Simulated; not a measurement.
# Al11Mn4, a composed functional: a self-consistent calculation at fixed positions

Program: an electronic-structure code (development build), plane waves with its own PAW datasets. The cell matches entry 2106101 of the Crystallography Open Database, at 1.027 times its volume per atom.

## Input

Lengths are in Å, energies in eV and positions fractional. Keys for the starting density, mixing and convergence are left out.

```yaml
crystal:
  lattice:
    - [5.140565, 0.0, 0.0]
    - [-2.330689, 8.64991, 0.0]
    - [-0.926079, -0.189651, 5.007727]
  atoms:
    - { symbol: Al, position: [0.7196, 0.3702, 0.1802] }
    - { symbol: Al, position: [0.2804, 0.6298, 0.8198] }
    - { symbol: Al, position: [0.0, 0.0, 0.0] }
    - { symbol: Al, position: [0.8932, 0.1242, 0.4833] }
    - { symbol: Al, position: [0.1068, 0.8758, 0.5167] }
    - { symbol: Mn, position: [0.85543, 0.39943, 0.69743] }
    - { symbol: Mn, position: [0.14457, 0.60057, 0.30257] }
    - { symbol: Al, position: [0.1705, 0.3214, 0.0547] }
    - { symbol: Al, position: [0.8295, 0.6786, 0.9453] }
    - { symbol: Al, position: [0.5327, 0.1255, 0.8439] }
    - { symbol: Al, position: [0.4673, 0.8745, 0.1561] }
    - { symbol: Mn, position: [0.38915, 0.13307, 0.33365] }
    - { symbol: Mn, position: [0.61085, 0.86693, 0.66635] }
    - { symbol: Al, position: [0.3316, 0.3717, 0.5738] }
    - { symbol: Al, position: [0.6684, 0.6283, 0.4262] }
kpoints:
  mp_grid: { grid: [4, 2, 4], shift: [0.5, 0.5, 0.5] }
magnetization:
  spin_polarized: false
scf:
  occupations: { method: fermi_dirac }
  lower_state_search: "off"
hamiltonian:
  pseudopotentials: { kind: paw }
  xc:
    exchange: { pbe: { weight: 1.0, kappa: 1.298, mu: 0.1064 } }
    correlation: lda
basis:
  ecutwfc: 420
```

## Result

- Free energy: -21410.7905 eV per cell, -1427.3860 eV per atom (its zero depends on the PAW datasets)
- Energy extrapolated to zero smearing: -21410.6731 eV per cell
- Valence electrons: 93
- k-points at the start of the run: 16
- Spin: not polarised

Electrons near each atom are the smooth valence density's integral over a sphere (radii in Å: Al 1.40, Mn 1.40). The spheres may overlap, only waves up to 11 Å⁻¹ are summed, and the values aren't ionic charges.

| Atom | Electrons |
|---|---|
| Al 1 | 2.34 |
| Al 2 | 2.34 |
| Al 3 | 2.33 |
| Al 4 | 2.21 |
| Al 5 | 2.21 |
| Mn 6 | 14.68 |
| Mn 7 | 14.68 |
| Al 8 | 2.34 |
| Al 9 | 2.34 |
| Al 10 | 2.21 |
| Al 11 | 2.21 |
| Mn 12 | 14.85 |
| Mn 13 | 14.85 |
| Al 14 | 2.34 |
| Al 15 | 2.34 |

Long-wave Fourier components of the smooth valence density, as the integral over the cell of the density times exp(-iG·r), in electrons:

| h k l | d, Å | Re | Im |
|---|---|---|---|
| 0 1 0 | 8.644 | -3.40 | 0.00 |
| 0 0 1 | 5.008 | -19.9 | 0.00 |
| 1 0 0 | 4.878 | -3.66 | 0.00 |
| 1 -1 0 | 4.824 | -23.5 | 0.00 |
| 0 1 -1 | 4.406 | 0.94 | 0.00 |
| 0 2 0 | 4.322 | 4.36 | 0.00 |
| 0 1 1 | 4.264 | -3.99 | 0.00 |
| 1 0 -1 | 3.871 | 33.7 | 0.00 |
| 1 1 0 | 3.839 | -23.4 | 0.00 |
| 1 -1 -1 | 3.795 | 20.9 | 0.00 |
| 1 -2 0 | 3.762 | 36.7 | 0.00 |
| 0 2 -1 | 3.335 | 36.0 | 0.00 |
| 1 1 -1 | 3.318 | -11.7 | 0.00 |
| 1 -1 1 | 3.223 | -7.29 | 0.00 |

This state isn't known to be the ground state. Spin polarisation was switched off, and a magnetic state may lie much lower.
